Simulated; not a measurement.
# Ag4Eu2, PBE: a self-consistent calculation at fixed positions

Program: an electronic-structure code (development build), plane waves with its own PAW datasets. The cell is a slab in vacuum. It was generated, and needn't be a real material.

## Input

Lengths are in Å, energies in eV and positions fractional. Keys for the starting density, mixing and convergence are left out.

```yaml
crystal:
  lattice:
    - [8.071071, 0.0, 0.0]
    - [-0.006706, -4.693147, 0.0]
    - [0.0, 0.0, 15.495495]
  atoms:
    - { symbol: Ag, position: [0.477298, 0.634723, 0.19581] }
    - { symbol: Ag, position: [0.985285, 0.171793, 0.13733] }
    - { symbol: Ag, position: [0.845867, 0.606155, 0.138781] }
    - { symbol: Ag, position: [0.296105, 0.162365, 0.191073] }
    - { symbol: Eu, position: [0.603084, 0.164682, 0.049211] }
    - { symbol: Eu, position: [0.169345, 0.602178, 0.050324] }
kpoints:
  mp_grid: { grid: [3, 4, 1], shift: [0.5, 0.5, 0.0] }
magnetization:
  spin_polarized: false
scf:
  occupations: { method: fermi_dirac, width: 0.0889 }
  lower_state_search: "off"
hamiltonian:
  pseudopotentials: { kind: paw }
  xc: pbe
basis:
  ecutwfc: 420
```

## Result

- Free energy: -47878.3591 eV per cell, -7979.7265 eV per atom (its zero depends on the PAW datasets)
- Energy extrapolated to zero smearing: -47877.5027 eV per cell
- Valence electrons: 110
- k-points at the start of the run: 6
- Spin: not polarised

Electrons near each atom are the smooth valence density's integral over a sphere (radii in Å: Ag 1.40, Eu 1.40). The spheres may overlap, only waves up to 11 Å⁻¹ are summed, and the values aren't ionic charges.

| Atom | Electrons |
|---|---|
| Ag 1 | 17.98 |
| Ag 2 | 18.26 |
| Ag 3 | 18.19 |
| Ag 4 | 18.05 |
| Eu 5 | 14.65 |
| Eu 6 | 14.72 |

Long-wave Fourier components of the smooth valence density, as its integral over the cell times exp(-iG·r), in electrons:

| h k l | d, Å | Re | Im |
|---|---|---|---|
| 0 0 1 | 15.495 | 68.5 | -73.8 |
| 1 0 0 | 8.071 | 0.35 | -7.46 |
| 0 0 2 | 7.748 | -8.14 | -76.3 |
| 1 0 1 | 7.158 | -1.35 | 1.08 |
| 1 0 -1 | 7.158 | 12.7 | -1.91 |
| 1 0 2 | 5.589 | 9.04 | -1.61 |
| 1 0 -2 | 5.589 | 8.18 | 17.8 |
| 0 0 3 | 5.165 | -40.9 | -23.2 |
| 0 1 0 | 4.693 | -11.0 | -9.19 |
| 0 1 1 | 4.492 | -12.5 | 0.38 |
| 0 1 -1 | 4.492 | -1.65 | -14.0 |
| 1 0 3 | 4.351 | 6.03 | -18.3 |
| 1 0 -3 | 4.351 | -18.0 | 20.6 |
| 1 -1 0 | 4.060 | 3.26 | 0.60 |

This state isn't known to be the ground state.
